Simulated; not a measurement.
# Bi4Si6Br2Ge, PBE: a self-consistent calculation at fixed positions

Program: an electronic-structure code (development build), plane waves with its own PAW datasets. The cell is a crystal's, with a point defect. It was generated, and needn't be a real material.

## Input

Lengths are in Å, energies in eV and positions fractional. Keys for the starting density, mixing and convergence are left out.

```yaml
crystal:
  lattice:
    - [4.214606, 4.869892, -0.010987]
    - [4.260587, -4.910389, 0.087008]
    - [1.528896, 0.073932, -7.696532]
  atoms:
    - { symbol: Bi, position: [0.134147, 0.834801, 0.006679] }
    - { symbol: Bi, position: [0.844817, 0.145575, 0.496854] }
    - { symbol: Bi, position: [0.62848, 0.329741, 0.916593] }
    - { symbol: Bi, position: [0.351552, 0.649245, 0.389996] }
    - { symbol: Si, position: [0.150827, 0.079479, 0.679055] }
    - { symbol: Si, position: [0.059047, 0.160468, 0.161861] }
    - { symbol: Si, position: [0.054777, 0.450227, 0.961224] }
    - { symbol: Si, position: [0.422741, 0.009693, 0.477603] }
    - { symbol: Si, position: [0.430033, 0.338559, 0.242032] }
    - { symbol: Si, position: [0.336626, 0.431886, 0.73655] }
    - { symbol: Br, position: [0.635602, 0.907774, 0.939435] }
    - { symbol: Br, position: [0.926261, 0.601465, 0.462594] }
    - { symbol: Ge, position: [0.914991, 0.777008, 0.717359] }
kpoints:
  mp_grid: { grid: [3, 3, 3], shift: [0.0, 0.5, 0.5] }
magnetization:
  spin_polarized: false
scf:
  occupations: { method: fermi_dirac }
  lower_state_search: "off"
hamiltonian:
  pseudopotentials: { kind: paw }
  xc: pbe
basis:
  ecutwfc: 420
```

## Result

- Free energy: -63254.7043 eV per cell, -4865.7465 eV per atom (its zero depends on the PAW datasets)
- Energy extrapolated to zero smearing: -63254.6040 eV per cell
- Valence electrons: 112
- k-points at the start of the run: 14
- Spin: not polarised

Electrons near each atom are the smooth valence density's integral over a sphere (radii in Å: Bi 1.40, Si 1.40, Br 1.40, Ge 1.40). The spheres may overlap, only waves up to 11 Å⁻¹ are summed, and the values aren't ionic charges.

| Atom | Electrons |
|---|---|
| Bi 1 | 12.95 |
| Bi 2 | 12.89 |
| Bi 3 | 12.90 |
| Bi 4 | 12.99 |
| Si 5 | 3.55 |
| Si 6 | 3.25 |
| Si 7 | 3.43 |
| Si 8 | 3.33 |
| Si 9 | 3.20 |
| Si 10 | 3.25 |
| Br 11 | 6.12 |
| Br 12 | 6.21 |
| Ge 13 | 13.11 |

Long-wave Fourier components of the smooth valence density, as its integral over the cell times exp(-iG·r), in electrons:

| h k l | d, Å | Re | Im |
|---|---|---|---|
| 0 0 1 | 7.709 | -1.49 | 11.5 |
| 0 1 0 | 6.381 | 3.03 | 10.0 |
| 1 0 0 | 6.299 | 11.9 | 3.49 |
| 1 0 1 | 5.293 | -20.1 | 6.16 |
| 0 1 1 | 5.261 | -0.52 | 3.93 |
| 1 -1 0 | 4.889 | -4.85 | -7.87 |
| 0 1 -1 | 4.630 | 4.10 | -5.23 |
| 1 0 -1 | 4.546 | 9.60 | -11.5 |
| 1 -1 1 | 4.168 | 15.8 | -15.2 |
| 1 1 0 | 4.163 | 25.6 | 16.9 |
| 1 -1 -1 | 4.091 | -16.2 | -31.1 |
| 1 1 1 | 3.987 | -10.1 | -4.39 |
| 0 0 2 | 3.854 | 20.7 | 15.8 |
| 1 0 2 | 3.539 | -0.33 | -13.3 |

This state isn't known to be the ground state.
